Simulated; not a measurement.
# Ni5Sb5Mn5, revPBE: a self-consistent calculation at fixed positions

Program: an electronic-structure code (development build), plane waves with its own PAW datasets. The cell is a slab in vacuum. It was generated, and needn't be a real material.

## Input

Lengths are in Å, energies in eV and positions fractional. Keys for the starting density, mixing and convergence are left out.

```yaml
crystal:
  lattice:
    - [4.299395, 0.0, 0.0]
    - [2.148769, 3.719684, 0.0]
    - [0.0, 0.0, 28.884928]
  atoms:
    - { symbol: Ni, position: [0.462605, 0.381035, 0.054851] }
    - { symbol: Ni, position: [0.781031, 0.741255, 0.178514] }
    - { symbol: Ni, position: [0.142764, 0.115149, 0.304092] }
    - { symbol: Ni, position: [0.412906, 0.431253, 0.428175] }
    - { symbol: Ni, position: [0.816484, 0.70877, 0.539213] }
    - { symbol: Sb, position: [0.815798, 0.720654, 0.090306] }
    - { symbol: Sb, position: [0.026017, 0.060521, 0.215661] }
    - { symbol: Sb, position: [0.443727, 0.441851, 0.326847] }
    - { symbol: Sb, position: [0.804743, 0.769942, 0.457833] }
    - { symbol: Sb, position: [0.161457, 0.081962, 0.579771] }
    - { symbol: Mn, position: [0.035265, 0.108615, 0.028807] }
    - { symbol: Mn, position: [0.475299, 0.37649, 0.158437] }
    - { symbol: Mn, position: [0.716382, 0.759986, 0.277183] }
    - { symbol: Mn, position: [0.075876, 0.195927, 0.407588] }
    - { symbol: Mn, position: [0.469943, 0.419564, 0.511216] }
kpoints:
  mp_grid: { grid: [5, 5, 1], shift: [0.0, 0.5, 0.0] }
magnetization:
  spin_polarized: false
scf:
  occupations: { method: gaussian, width: 0.0129 }
  lower_state_search: "off"
hamiltonian:
  pseudopotentials: { kind: paw }
  xc: revpbe
basis:
  ecutwfc: 420
```

## Result

- Free energy: -81169.1898 eV per cell, -5411.2793 eV per atom (its zero depends on the PAW datasets)
- Energy extrapolated to zero smearing: -81169.1877 eV per cell
- Valence electrons: 240
- k-points at the start of the run: 13
- Spin: not polarised

Electrons near each atom are the smooth valence density's integral over a sphere (radii in Å: Ni 1.38, Sb 1.40, Mn 1.40). The spheres may overlap, only waves up to 11 Å⁻¹ are summed, and the values aren't ionic charges.

| Atom | Electrons |
|---|---|
| Ni 1 | 17.60 |
| Ni 2 | 17.82 |
| Ni 3 | 17.89 |
| Ni 4 | 17.92 |
| Ni 5 | 17.74 |
| Sb 6 | 13.10 |
| Sb 7 | 13.17 |
| Sb 8 | 13.17 |
| Sb 9 | 13.31 |
| Sb 10 | 12.96 |
| Mn 11 | 14.08 |
| Mn 12 | 14.24 |
| Mn 13 | 14.37 |
| Mn 14 | 14.33 |
| Mn 15 | 14.28 |

Long-wave Fourier components of the smooth valence density, as its integral over the cell times exp(-iG·r), in electrons:

| h k l | d, Å | Re | Im |
|---|---|---|---|
| 0 0 1 | 28.885 | -40.6 | -112 |
| 0 0 2 | 14.443 | 34.8 | -23.0 |
| 0 0 3 | 9.628 | -23.5 | -12.5 |
| 0 0 4 | 7.221 | 20.5 | -28.9 |
| 0 0 5 | 5.777 | -1.23 | -11.2 |
| 0 0 6 | 4.814 | -3.09 | -17.1 |
| 0 0 7 | 4.126 | 30.1 | -37.1 |
| 1 0 0 | 3.723 | 0.90 | 10.1 |
| 1 1 0 | 3.722 | -5.95 | 6.90 |
| 0 1 0 | 3.720 | -14.5 | -9.64 |
| 1 0 1 | 3.692 | 7.98 | 11.8 |
| 1 0 -1 | 3.692 | -7.68 | 7.38 |
| 1 1 1 | 3.692 | 14.7 | 7.24 |
| 1 1 -1 | 3.692 | 9.26 | 2.75 |

This state isn't known to be the ground state.
